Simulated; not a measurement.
# Si2SrAu2, PBEsol: a self-consistent calculation at fixed positions

Program: an electronic-structure code (development build), plane waves with its own PAW datasets. The cell is a known structure type with other elements put in, at an estimated volume. It was generated, and needn't be a real material.

## Input

Lengths are in Å, energies in eV and positions fractional. Keys for the starting density, mixing and convergence are left out.

```yaml
crystal:
  lattice:
    - [0.0, 4.489574, 0.0]
    - [4.489574, 0.0, 0.0]
    - [2.244787, 2.244787, -5.143739]
  atoms:
    - { symbol: Si, position: [0.375, 0.375, 0.25] }
    - { symbol: Si, position: [0.625, 0.625, 0.75] }
    - { symbol: Sr, position: [0.0, 0.0, 0.0] }
    - { symbol: Au, position: [0.75, 0.25, 0.5] }
    - { symbol: Au, position: [0.25, 0.75, 0.5] }
kpoints:
  mp_grid: { grid: [5, 5, 4], shift: [0.5, 0.5, 0.0] }
magnetization:
  spin_polarized: false
scf:
  occupations: { method: fermi_dirac }
  lower_state_search: "off"
hamiltonian:
  pseudopotentials: { kind: paw }
  xc: pbesol
basis:
  ecutwfc: 420
```

## Result

- Free energy: -30752.0954 eV per cell, -6150.4191 eV per atom (its zero depends on the PAW datasets)
- Energy extrapolated to zero smearing: -30752.0741 eV per cell
- Valence electrons: 56
- k-points at the start of the run: 33
- Spin: not polarised

Electrons near each atom are the smooth valence density's integral over a sphere (radii in Å: Si 1.40, Sr 1.40, Au 1.40). The spheres may overlap, only waves up to 11 Å⁻¹ are summed, and the values aren't ionic charges.

| Atom | Electrons |
|---|---|
| Si 1 | 3.33 |
| Si 2 | 3.33 |
| Sr 3 | 8.04 |
| Au 4 | 17.95 |
| Au 5 | 17.95 |

Long-wave Fourier components of the smooth valence density, as its integral over the cell times exp(-iG·r), in electrons:

| h k l | d, Å | Re | Im |
|---|---|---|---|
| 0 0 1 | 5.144 | -24.5 | 0.00 |
| 0 1 0 | 4.115 | 3.42 | 0.00 |
| 0 1 1 | 4.115 | 3.42 | 0.00 |
| 1 0 0 | 4.115 | 3.42 | 0.00 |
| 1 0 1 | 4.115 | 3.42 | 0.00 |
| 1 1 1 | 3.175 | -17.2 | 0.00 |
| 1 -1 0 | 3.175 | -17.2 | 0.00 |
| 0 1 2 | 2.725 | 5.06 | 0.00 |
| 0 1 -1 | 2.725 | 5.06 | 0.00 |
| 1 0 2 | 2.725 | 5.06 | 0.00 |
| 1 0 -1 | 2.725 | 5.06 | 0.00 |
| 1 1 0 | 2.701 | 25.1 | 0.00 |
| 1 1 2 | 2.701 | 25.1 | 0.00 |
| 1 -1 1 | 2.701 | 25.1 | 0.00 |

This state isn't known to be the ground state.
